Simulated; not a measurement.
# B2Ru3La, a composed functional: a self-consistent calculation at fixed positions

Program: an electronic-structure code (development build), plane waves with its own PAW datasets. The cell is disordered. It was generated, and needn't be a real material.

## Input

Lengths are in Å, energies in eV and positions fractional. Keys for the starting density, mixing and convergence are left out.

```yaml
crystal:
  lattice:
    - [3.87659, 0.436155, 0.681566]
    - [0.285115, 4.276569, 0.04421]
    - [0.161685, 0.789224, 5.380301]
  atoms:
    - { symbol: B, position: [0.483852, 0.657499, 0.532641] }
    - { symbol: B, position: [0.176041, 0.062108, 0.609577] }
    - { symbol: Ru, position: [0.33561, 0.455541, 0.246904] }
    - { symbol: Ru, position: [0.814219, 0.933859, 0.249971] }
    - { symbol: Ru, position: [0.454815, 0.095417, 0.91396] }
    - { symbol: La, position: [0.917902, 0.558544, 0.810096] }
kpoints:
  mp_grid: { grid: [5, 4, 4], shift: [0.0, 0.0, 0.5] }
magnetization:
  spin_polarized: false
scf:
  occupations: { method: gaussian, width: 0.0141 }
  lower_state_search: "off"
hamiltonian:
  pseudopotentials: { kind: paw }
  xc: { exchange: r2scan, correlation: pbe }
basis:
  ecutwfc: 500
```

## Result

- Free energy: -24242.3451 eV per cell, -4040.3909 eV per atom (its zero depends on the PAW datasets)
- Energy extrapolated to zero smearing: -24242.3444 eV per cell
- Valence electrons: 65
- k-points at the start of the run: 40
- Spin: not polarised

Electrons near each atom are the smooth valence density's integral over a sphere (radii in Å: B 1.15, Ru 1.40, La 1.40). The spheres may overlap, only waves up to 11 Å⁻¹ are summed, and the values aren't ionic charges.

| Atom | Electrons |
|---|---|
| B 1 | 2.92 |
| B 2 | 2.68 |
| Ru 3 | 15.27 |
| Ru 4 | 15.18 |
| Ru 5 | 15.43 |
| La 6 | 8.71 |

Long-wave Fourier components of the smooth valence density, as the integral over the cell of the density times exp(-iG·r), in electrons:

| h k l | d, Å | Re | Im |
|---|---|---|---|
| 0 0 1 | 5.272 | 10.5 | -10.8 |
| 0 1 0 | 4.186 | 4.25 | -2.11 |
| 1 0 0 | 3.825 | -8.53 | -1.53 |
| 0 1 1 | 3.496 | 8.55 | -4.02 |
| 1 0 1 | 3.426 | -5.40 | -0.43 |
| 0 1 -1 | 3.097 | 2.34 | -6.74 |
| 1 1 0 | 3.058 | -10.1 | 19.3 |
| 1 1 1 | 2.981 | 8.73 | -5.84 |
| 1 0 -1 | 2.846 | -6.72 | -0.40 |
| 0 0 2 | 2.636 | -14.0 | 7.91 |
| 1 -1 0 | 2.636 | 6.34 | 2.85 |
| 1 -1 1 | 2.411 | 9.88 | -20.6 |
| 1 1 -1 | 2.403 | -22.4 | 11.0 |
| 1 0 2 | 2.397 | -4.80 | -7.32 |

This state isn't known to be the ground state.
